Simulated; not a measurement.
# CaSn, a composed functional: a self-consistent calculation at fixed positions

Program: an electronic-structure code (development build), plane waves with its own PAW datasets. The cell is a known structure type with other elements put in, at an estimated volume. It was generated, and needn't be a real material.

## Input

Lengths are in Å, energies in eV and positions fractional. Keys for the starting density, mixing and convergence are left out.

```yaml
crystal:
  lattice:
    - [0.0, 3.054675, 3.054675]
    - [3.054675, 0.0, 3.054675]
    - [3.054675, 3.054675, 0.0]
  atoms:
    - { symbol: Ca, position: [0.0, 0.0, 0.0] }
    - { symbol: Sn, position: [0.5, 0.5, 0.5] }
kpoints:
  mp_grid: { grid: [5, 5, 5], shift: [0.0, 0.0, 0.0] }
magnetization:
  spin_polarized: false
scf:
  occupations: { method: fermi_dirac, width: 0.0121 }
  lower_state_search: "off"
hamiltonian:
  pseudopotentials: { kind: paw }
  xc:
    exchange: { pbe: { weight: 1.0, kappa: 1.297, mu: 0.1107 } }
    correlation: pbe
basis:
  ecutwfc: 420
```

## Result

- Free energy: -7718.3187 eV per cell, -3859.1593 eV per atom (its zero depends on the PAW datasets)
- Energy extrapolated to zero smearing: -7718.3174 eV per cell
- Valence electrons: 24
- k-points at the start of the run: 10
- Spin: not polarised

Electrons near each atom are the smooth valence density's integral over a sphere (radii in Å: Ca 1.40, Sn 1.40). The spheres may overlap, only waves up to 11 Å⁻¹ are summed, and the values aren't ionic charges.

| Atom | Electrons |
|---|---|
| Ca 1 | 8.53 |
| Sn 2 | 12.27 |

Long-wave Fourier components of the smooth valence density, as its integral over the cell times exp(-iG·r), in electrons:

| h k l | d, Å | Re | Im |
|---|---|---|---|
| 0 0 1 | 3.527 | -2.91 | 0.00 |
| 0 1 0 | 3.527 | -2.91 | 0.00 |
| 1 0 0 | 3.527 | -2.91 | 0.00 |
| 1 1 1 | 3.527 | -2.91 | 0.00 |
| 0 1 1 | 3.055 | 13.8 | 0.00 |
| 1 0 1 | 3.055 | 13.8 | 0.00 |
| 1 1 0 | 3.055 | 13.8 | 0.00 |
| 0 1 -1 | 2.160 | 9.76 | 0.00 |
| 1 0 -1 | 2.160 | 9.76 | 0.00 |
| 1 1 2 | 2.160 | 9.76 | 0.00 |
| 1 2 1 | 2.160 | 9.76 | 0.00 |
| 1 -1 0 | 2.160 | 9.76 | 0.00 |
| 2 1 1 | 2.160 | 9.76 | 0.00 |
| 0 1 2 | 1.842 | -1.46 | 0.00 |

This state isn't known to be the ground state.
